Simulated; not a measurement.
# CuCr, PBE: a self-consistent calculation at fixed positions

Program: an electronic-structure code (development build), plane waves with its own PAW datasets. The system is an isolated atom, molecule or cluster in a periodic box.

## Input

Lengths are in Å, energies in eV and positions fractional. Keys for the starting density, mixing and convergence are left out.

```yaml
crystal:
  lattice:
    - [11.740828, 0.0, 0.0]
    - [0.0, 11.346472, 0.0]
    - [0.0, 0.0, 10.285153]
  atoms:
    - { symbol: Cu, position: [0.578710964, 0.593281394, 0.474787716], spin: 1.0 }
    - { symbol: Cr, position: [0.421289036, 0.406718606, 0.525212284], spin: 6.0 }
kpoints:
  mp_grid: { grid: [1, 1, 1], shift: [0.0, 0.0, 0.0] }
magnetization:
  spin_polarized: true
scf:
  occupations: { method: fermi_dirac }
hamiltonian:
  pseudopotentials: { kind: paw }
  xc: pbe
basis:
  ecutwfc: 420
```

## Result

- Free energy: -9996.6230 eV per cell, -4998.3115 eV per atom (its zero depends on the PAW datasets)
- Energy extrapolated to zero smearing: -9996.6081 eV per cell
- Valence electrons: 33
- k-points at the start of the run: 1
- Spin: collinear
- Total spin moment of the cell: about 5.0 μB

Electrons near each atom are the smooth valence density's integral over a sphere (radii in Å: Cu 1.40, Cr 1.40). The spheres may overlap, only waves up to 11 Å⁻¹ are summed, and the values aren't ionic charges. The spin moments are the program's own, from other spheres that don't overlap.

| Atom | Electrons | Spin moment, μB |
|---|---|---|
| Cu 1 | 18.00 | -0.12 |
| Cr 2 | 12.72 | 4.39 |

Long-wave Fourier components of the smooth valence density, as its integral over the cell times exp(-iG·r), in electrons:

| h k l | d, Å | Re | Im |
|---|---|---|---|
| 1 0 0 | 11.741 | -28.4 | 2.53 |
| 0 1 0 | 11.347 | -26.8 | 2.95 |
| 0 0 1 | 10.285 | -31.5 | -0.84 |
| 1 1 0 | 8.159 | 15.0 | -4.71 |
| 1 -1 0 | 8.159 | 31.1 | 0.49 |
| 1 0 1 | 7.737 | 29.4 | -1.76 |
| 1 0 -1 | 7.737 | 24.8 | -3.24 |
| 0 1 1 | 7.620 | 28.3 | -2.21 |
| 0 1 -1 | 7.620 | 22.9 | -3.62 |
| 1 1 1 | 6.392 | -18.5 | 4.25 |
| 1 1 -1 | 6.392 | -10.1 | 5.04 |
| 1 -1 1 | 6.392 | -29.3 | -1.32 |
| 1 -1 -1 | 6.392 | -30.2 | 0.36 |
| 2 0 0 | 5.870 | 16.6 | -4.45 |

This state isn't known to be the ground state.
